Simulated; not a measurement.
# Os2Fe4O8, a composed functional +U: a self-consistent calculation at fixed positions

Program: an electronic-structure code (development build), plane waves with its own PAW datasets. The cell is a known structure type with other elements put in, then strained and with its atoms displaced. It was generated, and needn't be a real material.

## Input

Lengths are in Å, energies in eV and positions fractional. Keys for the starting density, mixing and convergence are left out.

```yaml
crystal:
  lattice:
    - [0.011181, 4.371272, 4.373855]
    - [4.396848, 0.005507, 4.379529]
    - [4.394903, 4.375001, 0.007452]
  atoms:
    - { symbol: Os, position: [0.979481, 0.011393, 0.976287] }
    - { symbol: Os, position: [0.194109, 0.303321, 0.252207] }
    - { symbol: Fe, position: [0.622789, 0.665921, 0.613178] }
    - { symbol: Fe, position: [0.082547, 0.640054, 0.646981] }
    - { symbol: Fe, position: [0.722027, 0.625202, 0.063748] }
    - { symbol: Fe, position: [0.567933, 0.173527, 0.623377] }
    - { symbol: O, position: [0.366736, 0.375482, 0.381221] }
    - { symbol: O, position: [0.369215, 0.895062, 0.884175] }
    - { symbol: O, position: [0.379152, 0.334482, 0.878889] }
    - { symbol: O, position: [0.869949, 0.374318, 0.904151] }
    - { symbol: O, position: [0.849126, 0.373812, 0.354592] }
    - { symbol: O, position: [0.867519, 0.858343, 0.888747] }
    - { symbol: O, position: [0.364887, 0.888769, 0.345802] }
    - { symbol: O, position: [0.877912, 0.860601, 0.375947] }
kpoints:
  mp_grid: { grid: [4, 4, 4], shift: [0.0, 0.5, 0.5] }
magnetization:
  spin_polarized: false
scf:
  occupations: { method: methfessel_paxton, width: 0.0284 }
  lower_state_search: "off"
hamiltonian:
  pseudopotentials: { kind: paw }
  xc: { exchange: r2scan, correlation: pbe }
  hubbard:
    projectors: all-electron-ortho-atomic
    sites:
      - { species: Fe, l: d, u_eff: 2.41 }
      - { species: Os, l: d, u_eff: 3.22 }
total_charge: 2
basis:
  ecutwfc: 500
```

## Result

- Free energy: -45275.7394 eV per cell, -3233.9814 eV per atom (its zero depends on the PAW datasets)
- Energy extrapolated to zero smearing: -45275.7392 eV per cell
- Valence electrons: 142
- k-points at the start of the run: 32
- Spin: not polarised

Electrons near each atom are the smooth valence density's integral over a sphere (radii in Å: Os 1.40, Fe 1.40, O 0.95). The spheres may overlap, only waves up to 11 Å⁻¹ are summed, and the values aren't ionic charges.

| Atom | Electrons |
|---|---|
| Os 1 | 15.14 |
| Os 2 | 15.11 |
| Fe 3 | 15.05 |
| Fe 4 | 15.29 |
| Fe 5 | 16.52 |
| Fe 6 | 15.65 |
| O 7 | 5.66 |
| O 8 | 5.61 |
| O 9 | 5.69 |
| O 10 | 5.78 |
| O 11 | 5.83 |
| O 12 | 5.95 |
| O 13 | 5.48 |
| O 14 | 5.63 |

Eigenvalues of the Hubbard occupation matrices (for one spin):

- Os 1 5d: 0.32 0.35 0.40 0.87 0.97
- Os 2 5d: 0.35 0.39 0.41 0.81 0.96
- Fe 3 3d: 0.10 0.14 0.98 0.98 0.99
- Fe 4 3d: 0.13 0.15 0.94 0.98 0.99
- Fe 5 3d: 0.19 0.22 0.82 0.96 0.98
- Fe 6 3d: 0.14 0.16 0.93 0.96 0.98

Long-wave Fourier components of the smooth valence density, as its integral over the cell times exp(-iG·r), in electrons:

| h k l | d, Å | Re | Im |
|---|---|---|---|
| 1 1 1 | 5.064 | -10.1 | -8.61 |
| 0 1 0 | 5.056 | -9.47 | 6.45 |
| 0 0 1 | 5.053 | -1.39 | 11.2 |
| 1 0 0 | 5.047 | 3.30 | 12.0 |
| 0 1 1 | 4.390 | -4.38 | 3.86 |
| 1 1 0 | 4.373 | -16.0 | 2.94 |
| 1 0 1 | 4.370 | 8.06 | -0.24 |
| 1 2 1 | 3.103 | 18.0 | 4.91 |
| 1 1 2 | 3.101 | 16.8 | 2.13 |
| 1 -1 0 | 3.094 | 16.6 | -11.2 |
| 1 0 -1 | 3.094 | 22.9 | 12.4 |
| 2 1 1 | 3.092 | 13.2 | -0.09 |
| 0 1 -1 | 3.091 | 18.3 | -1.30 |
| 1 2 2 | 2.649 | 17.5 | -21.3 |

This state isn't known to be the ground state.
